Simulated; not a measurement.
# Np2O4, r2SCAN: a self-consistent calculation at fixed positions

Program: an electronic-structure code (development build), plane waves with its own PAW datasets. The cell matches entry 9009025 of the Crystallography Open Database, at 1.040 times its volume per atom.

## Input

Lengths are in Å, energies in eV and positions fractional. Keys for the starting density, mixing and convergence are left out.

```yaml
crystal:
  lattice:
    - [2.752546, 5.505092, 2.752546]
    - [2.752546, 0.0, 2.752546]
    - [-2.752546, 0.0, 2.752546]
  atoms:
    - { symbol: Np, position: [0.0, 0.0, 0.0], spin: 3.0 }
    - { symbol: Np, position: [0.5, 0.0, 0.5], spin: 3.0 }
    - { symbol: O, position: [0.25, 0.25, 0.0] }
    - { symbol: O, position: [0.75, 0.25, 0.5] }
    - { symbol: O, position: [0.25, 0.75, 0.5] }
    - { symbol: O, position: [0.75, 0.75, 0.0] }
kpoints:
  mp_grid: { grid: [3, 6, 5], shift: [0.5, 0.0, 0.5] }
magnetization:
  spin_polarized: true
scf:
  occupations: { method: fermi_dirac }
hamiltonian:
  pseudopotentials: { kind: paw }
  xc: r2scan
basis:
  ecutwfc: 500
```

## Result

- Free energy: -31430.0984 eV per cell, -5238.3497 eV per atom (its zero depends on the PAW datasets)
- Energy extrapolated to zero smearing: -31430.0952 eV per cell
- Valence electrons: 54
- k-points at the start of the run: 46 (the crystal's symmetry wasn't imposed)
- Spin: collinear
- Total spin moment of the cell: about 6.0 μB

Electrons near each atom are the smooth valence density's integral over a sphere (radii in Å: Np 1.40, O 0.95). The spheres may overlap, only waves up to 11 Å⁻¹ are summed, and the values aren't ionic charges. The spin moments are the program's own, from other spheres that don't overlap.

| Atom | Electrons | Spin moment, μB |
|---|---|---|
| Np 1 | 11.99 | 2.72 |
| Np 2 | 11.99 | 2.72 |
| O 3 | 5.74 | -0.03 |
| O 4 | 5.74 | -0.03 |
| O 5 | 5.74 | -0.03 |
| O 6 | 5.74 | -0.03 |

Long-wave Fourier components of the smooth valence density, as the integral over the cell of the density times exp(-iG·r), in electrons:

| h k l | d, Å | Re | Im |
|---|---|---|---|
| 0 1 0 | 3.178 | 14.1 | 0.00 |
| 1 0 1 | 3.178 | 14.1 | 0.00 |
| 1 0 -1 | 3.178 | 14.1 | 0.00 |
| 2 1 0 | 3.178 | 14.1 | 0.00 |
| 1 1 1 | 2.752 | -5.80 | 0.00 |
| 2 0 0 | 2.752 | -5.80 | 0.00 |
| 1 1 -1 | 2.752 | -5.80 | 0.00 |
| 0 0 2 | 1.946 | 17.0 | 0.00 |
| 1 -1 1 | 1.946 | 17.0 | 0.00 |
| 1 -1 -1 | 1.946 | 17.0 | 0.00 |
| 3 1 1 | 1.946 | 17.0 | 0.00 |
| 3 1 -1 | 1.946 | 17.0 | 0.00 |
| 2 2 0 | 1.946 | 17.0 | 0.00 |
| 0 1 2 | 1.660 | 2.93 | 0.00 |

This state isn't known to be the ground state. An open f shell has many self-consistent states, and a run often ends in a higher one.
